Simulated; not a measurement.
# Co4Er4Ge4, PBE +U: a self-consistent calculation at fixed positions

Program: an electronic-structure code (development build), plane waves with its own PAW datasets. The cell is a known structure type with other elements put in, at an estimated volume. It was generated, and needn't be a real material.

## Input

Lengths are in Å, energies in eV and positions fractional. Keys for the starting density, mixing and convergence are left out.

```yaml
crystal:
  lattice:
    - [6.806615, 0.0, 0.0]
    - [0.0, 4.242944, 0.0]
    - [0.0, 0.0, 7.118409]
  atoms:
    - { symbol: Co, position: [0.34547, 0.25, 0.43771], spin: 3.0 }
    - { symbol: Co, position: [0.15453, 0.75, 0.93771], spin: -3.0 }
    - { symbol: Co, position: [0.84547, 0.25, 0.06229], spin: 3.0 }
    - { symbol: Co, position: [0.65453, 0.75, 0.56229], spin: -3.0 }
    - { symbol: Er, position: [0.00745, 0.25, 0.6919], spin: 3.0 }
    - { symbol: Er, position: [0.49255, 0.75, 0.1919], spin: -3.0 }
    - { symbol: Er, position: [0.50745, 0.25, 0.8081], spin: -3.0 }
    - { symbol: Er, position: [0.99255, 0.75, 0.3081], spin: 3.0 }
    - { symbol: Ge, position: [0.20722, 0.25, 0.10653] }
    - { symbol: Ge, position: [0.29278, 0.75, 0.60653] }
    - { symbol: Ge, position: [0.70722, 0.25, 0.39347] }
    - { symbol: Ge, position: [0.79278, 0.75, 0.89347] }
kpoints:
  mp_grid: { grid: [3, 4, 3], shift: [0.0, 0.5, 0.0] }
magnetization:
  spin_polarized: true
scf:
  occupations: { method: fermi_dirac }
hamiltonian:
  pseudopotentials: { kind: paw }
  xc: pbe
  hubbard:
    sites:
      - { species: Co, l: d, u_eff: 3.25 }
      - { species: Er, l: f, u_eff: 6.44 }
    projectors: all-electron-ortho-atomic
basis:
  ecutwfc: 420
```

## Result

- Free energy: -86029.1242 eV per cell, -7169.0937 eV per atom (its zero depends on the PAW datasets)
- Energy extrapolated to zero smearing: -86029.0352 eV per cell
- Valence electrons: 212
- k-points at the start of the run: 18 (the crystal's symmetry wasn't imposed)
- Spin: collinear

Electrons near each atom are the smooth valence density's integral over a sphere (radii in Å: Co 1.39, Er 1.40, Ge 1.40). The spheres may overlap, only waves up to 11 Å⁻¹ are summed, and the values aren't ionic charges. The spin moments are the program's own, from other spheres that don't overlap.

| Atom | Electrons | Spin moment, μB |
|---|---|---|
| Co 1 | 16.82 | 1.26 |
| Co 2 | 16.82 | -1.26 |
| Co 3 | 16.74 | 1.71 |
| Co 4 | 16.74 | -1.71 |
| Er 5 | 19.89 | 3.03 |
| Er 6 | 19.89 | -3.03 |
| Er 7 | 19.90 | -3.01 |
| Er 8 | 19.90 | 3.01 |
| Ge 9 | 13.31 | 0.00 |
| Ge 10 | 13.31 | 0.00 |
| Ge 11 | 13.32 | -0.01 |
| Ge 12 | 13.32 | 0.01 |

Long-wave Fourier components of the smooth valence density, as its integral over the cell times exp(-iG·r), in electrons:

| h k l | d, Å | Re | Im |
|---|---|---|---|
| 1 0 0 | 6.807 | 0.00 | -0.08 |
| 1 0 1 | 4.920 | 15.4 | 0.03 |
| 1 0 -1 | 4.920 | 15.4 | -0.03 |
| 0 1 1 | 3.645 | 12.5 | 0.14 |
| 0 1 -1 | 3.645 | -12.5 | 0.14 |
| 1 1 0 | 3.601 | 0.00 | 0.06 |
| 1 -1 0 | 3.601 | 0.00 | -0.07 |
| 0 0 2 | 3.559 | 0.92 | 0.06 |
| 2 0 0 | 3.403 | 6.51 | 0.00 |
| 1 1 1 | 3.213 | 10.4 | 0.03 |
| 1 1 -1 | 3.213 | 10.4 | -0.03 |
| 1 -1 1 | 3.213 | -10.4 | -0.03 |
| 1 -1 -1 | 3.213 | -10.4 | 0.03 |
| 1 0 2 | 3.154 | -9.37 | -0.07 |

This state isn't known to be the ground state. An open f shell has many self-consistent states, and a run often ends in a higher one.
